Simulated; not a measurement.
# Lu, a composed functional: a self-consistent calculation at fixed positions

Program: an electronic-structure code (development build), plane waves with its own PAW datasets. The system is an isolated atom, molecule or cluster in a periodic box.

## Input

Lengths are in Å, energies in eV and positions fractional. Keys for the starting density, mixing and convergence are left out.

```yaml
crystal:
  lattice:
    - [9.298313, 0.0, 0.0]
    - [0.0, 9.610457, 0.0]
    - [0.0, 0.0, 9.56824]
  atoms:
    - { symbol: Lu, position: [0.5, 0.5, 0.5], spin: 1.0 }
kpoints:
  mp_grid: { grid: [1, 1, 1], shift: [0.0, 0.0, 0.0] }
magnetization:
  spin_polarized: true
scf:
  occupations: { method: fermi_dirac }
hamiltonian:
  pseudopotentials: { kind: paw }
  xc: { exchange: r2scan, correlation: pbe }
basis:
  ecutwfc: 500
```

## Result

- Free energy: -14736.8311 eV per cell, -14736.8311 eV per atom (its zero depends on the PAW datasets)
- Energy extrapolated to zero smearing: -14736.8297 eV per cell
- Valence electrons: 25
- k-points at the start of the run: 1
- Spin: collinear
- Total spin moment of the cell: about 1.0 μB

Electrons near each atom are the smooth valence density's integral over a sphere (radii in Å: Lu 1.40). The spheres may overlap, only waves up to 11 Å⁻¹ are summed, and the values aren't ionic charges. The spin moments are the program's own, from other spheres that don't overlap.

| Atom | Electrons | Spin moment, μB |
|---|---|---|
| Lu 1 | 22.72 | 0.99 |

Long-wave Fourier components of the smooth valence density, as its integral over the cell times exp(-iG·r), in electrons:

| h k l | d, Å | Re | Im |
|---|---|---|---|
| 0 1 0 | 9.611 | -23.8 | 0.00 |
| 0 0 1 | 9.568 | -23.7 | 0.00 |
| 1 0 0 | 9.298 | -23.6 | 0.00 |
| 0 1 1 | 6.781 | 22.7 | 0.00 |
| 0 1 -1 | 6.781 | 22.7 | 0.00 |
| 1 1 0 | 6.683 | 22.6 | 0.00 |
| 1 -1 0 | 6.683 | 22.6 | 0.00 |
| 1 0 1 | 6.668 | 22.5 | 0.00 |
| 1 0 -1 | 6.668 | 22.5 | 0.00 |
| 1 1 1 | 5.479 | -21.6 | 0.00 |
| 1 1 -1 | 5.479 | -21.6 | 0.00 |
| 1 -1 1 | 5.479 | -21.6 | 0.00 |
| 1 -1 -1 | 5.479 | -21.6 | 0.00 |
| 0 2 0 | 4.805 | 21.1 | 0.00 |

This state isn't known to be the ground state.
